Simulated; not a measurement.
# V2Cl2O2Lu3Bi6, PBE +U: a self-consistent calculation at fixed positions

Program: an electronic-structure code (development build), plane waves with its own PAW datasets. The cell is a stack of two films. It was generated, and needn't be a real material.

## Input

Lengths are in Å, energies in eV and positions fractional. Keys for the starting density, mixing and convergence are left out.

```yaml
crystal:
  lattice:
    - [3.512562, -0.006741, -0.010679]
    - [0.007202, -3.756684, -0.000213]
    - [-0.088132, 0.001644, 29.160064]
  atoms:
    - { symbol: V, position: [0.763064, 0.760249, 0.168993], spin: 1.5 }
    - { symbol: V, position: [0.174708, 0.360093, 0.094692], spin: 1.5 }
    - { symbol: Cl, position: [0.246078, 0.816335, 0.215647] }
    - { symbol: Cl, position: [0.727468, 0.321577, 0.037072] }
    - { symbol: O, position: [0.195951, 0.778476, 0.114435] }
    - { symbol: O, position: [0.72276, 0.332777, 0.151488] }
    - { symbol: Lu, position: [0.103521, 0.519366, 0.303464] }
    - { symbol: Lu, position: [0.527635, 0.063859, 0.544707] }
    - { symbol: Lu, position: [0.053255, 0.495133, 0.77414] }
    - { symbol: Bi, position: [0.610575, 0.945196, 0.38156] }
    - { symbol: Bi, position: [0.056951, 0.47194, 0.617418] }
    - { symbol: Bi, position: [0.568732, 0.016713, 0.86534] }
    - { symbol: Bi, position: [0.114873, 0.500438, 0.46071] }
    - { symbol: Bi, position: [0.605599, 0.050632, 0.699889] }
    - { symbol: Bi, position: [0.089362, 0.505774, 0.93903] }
kpoints:
  mp_grid: { grid: [5, 5, 1], shift: [0.0, 0.5, 0.0] }
magnetization:
  spin_polarized: true
scf:
  occupations: { method: fermi_dirac, width: 0.1114 }
hamiltonian:
  pseudopotentials: { kind: paw }
  xc: pbe
  hubbard:
    projectors: all-electron-ortho-atomic
    sites: [{ species: V, l: d, u_eff: 4.65 }]
basis:
  ecutwfc: 420
```

## Result

- Free energy: -127693.4250 eV per cell, -8512.8950 eV per atom (its zero depends on the PAW datasets)
- Energy extrapolated to zero smearing: -127693.2366 eV per cell
- Valence electrons: 217
- k-points at the start of the run: 13
- Spin: collinear

Electrons near each atom are the smooth valence density's integral over a sphere (radii in Å: V 1.40, Cl 1.28, O 0.95, Lu 1.40, Bi 1.40). The spheres may overlap, only waves up to 11 Å⁻¹ are summed, and the values aren't ionic charges. The spin moments are the program's own, from other spheres that don't overlap.

| Atom | Electrons | Spin moment, μB |
|---|---|---|
| V 1 | 13.08 | 1.53 |
| V 2 | 12.70 | 1.36 |
| Cl 3 | 6.44 | 0.00 |
| Cl 4 | 6.29 | -0.02 |
| O 5 | 5.82 | -0.04 |
| O 6 | 5.80 | -0.07 |
| Lu 7 | 22.73 | 0.03 |
| Lu 8 | 22.76 | 0.00 |
| Lu 9 | 22.73 | 0.00 |
| Bi 10 | 12.81 | 0.00 |
| Bi 11 | 12.86 | 0.00 |
| Bi 12 | 12.78 | 0.00 |
| Bi 13 | 12.79 | 0.00 |
| Bi 14 | 12.84 | 0.00 |
| Bi 15 | 12.71 | 0.00 |

Long-wave Fourier components of the smooth valence density, as its integral over the cell times exp(-iG·r), in electrons:

| h k l | d, Å | Re | Im |
|---|---|---|---|
| 0 0 1 | 29.160 | -12.4 | -0.58 |
| 0 0 2 | 14.580 | -12.6 | -7.62 |
| 0 0 3 | 9.720 | -16.7 | -4.72 |
| 0 0 4 | 7.290 | -9.17 | -18.8 |
| 0 0 5 | 5.832 | -17.9 | 37.1 |
| 0 0 6 | 4.860 | -8.18 | 13.8 |
| 0 0 7 | 4.166 | 5.63 | -11.3 |
| 0 1 0 | 3.757 | -28.5 | -5.00 |
| 0 1 -1 | 3.726 | -34.8 | -6.42 |
| 0 1 1 | 3.726 | 2.62 | 11.5 |
| 0 0 8 | 3.645 | -18.8 | -21.3 |
| 0 1 -2 | 3.638 | 27.9 | -8.49 |
| 0 1 2 | 3.638 | 9.72 | -26.0 |
| 1 0 0 | 3.513 | 19.7 | -11.5 |

This state isn't known to be the ground state.
